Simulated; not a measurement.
# SeRb2Cl6, r2SCAN: a self-consistent calculation at fixed positions

Program: an electronic-structure code (development build), plane waves with its own PAW datasets. The cell is strained, with displaced atoms. It was generated, and needn't be a real material.

## Input

Lengths are in Å, energies in eV and positions fractional. Keys for the starting density, mixing and convergence are left out.

```yaml
crystal:
  lattice:
    - [-0.055329, 4.997316, 5.124273]
    - [5.028278, 0.021453, 5.047492]
    - [4.985284, 4.87754, 0.064447]
  atoms:
    - { symbol: Se, position: [0.991467, 0.016384, 0.011474] }
    - { symbol: Rb, position: [0.254004, 0.283688, 0.275468] }
    - { symbol: Rb, position: [0.731809, 0.774752, 0.794769] }
    - { symbol: Cl, position: [0.782127, 0.265546, 0.183655] }
    - { symbol: Cl, position: [0.220482, 0.75065, 0.231651] }
    - { symbol: Cl, position: [0.2325, 0.759793, 0.762926] }
    - { symbol: Cl, position: [0.802464, 0.235694, 0.726364] }
    - { symbol: Cl, position: [0.238798, 0.196277, 0.773478] }
    - { symbol: Cl, position: [0.771883, 0.758923, 0.238196] }
kpoints:
  mp_grid: { grid: [3, 3, 3], shift: [0.0, 0.0, 0.0] }
magnetization:
  spin_polarized: false
scf:
  occupations: { method: fermi_dirac, width: 0.0847 }
  lower_state_search: "off"
hamiltonian:
  pseudopotentials: { kind: paw }
  xc: r2scan
basis:
  ecutwfc: 500
```

## Result

- Free energy: -18545.7702 eV per cell, -2060.6411 eV per atom (its zero depends on the PAW datasets)
- Energy extrapolated to zero smearing: -18545.7702 eV per cell
- Valence electrons: 76
- k-points at the start of the run: 14
- Spin: not polarised

Electrons near each atom are the smooth valence density's integral over a sphere (radii in Å: Se 1.40, Rb 1.40, Cl 1.28). The spheres may overlap, only waves up to 11 Å⁻¹ are summed, and the values aren't ionic charges.

| Atom | Electrons |
|---|---|
| Se 1 | 15.34 |
| Rb 2 | 7.47 |
| Rb 3 | 7.46 |
| Cl 4 | 6.32 |
| Cl 5 | 6.29 |
| Cl 6 | 6.21 |
| Cl 7 | 6.25 |
| Cl 8 | 6.32 |
| Cl 9 | 6.23 |

Long-wave Fourier components of the smooth valence density, as the integral over the cell of the density times exp(-iG·r), in electrons:

| h k l | d, Å | Re | Im |
|---|---|---|---|
| 1 0 0 | 5.876 | 19.0 | 0.31 |
| 1 1 1 | 5.789 | 19.6 | -1.09 |
| 0 1 0 | 5.756 | 16.0 | -0.75 |
| 0 0 1 | 5.689 | 18.5 | -0.61 |
| 1 1 0 | 5.052 | 11.6 | -1.65 |
| 0 1 1 | 5.034 | 12.3 | 4.89 |
| 1 0 1 | 4.925 | 11.7 | 1.93 |
| 2 1 1 | 3.577 | 13.7 | -4.47 |
| 1 0 -1 | 3.570 | 13.1 | 4.07 |
| 1 2 1 | 3.562 | 11.9 | -7.93 |
| 1 -1 0 | 3.555 | 13.0 | 3.30 |
| 1 1 2 | 3.486 | 12.0 | -11.0 |
| 0 1 -1 | 3.478 | 12.8 | -2.59 |
| 2 1 0 | 3.070 | 14.9 | -1.03 |

This state isn't known to be the ground state.
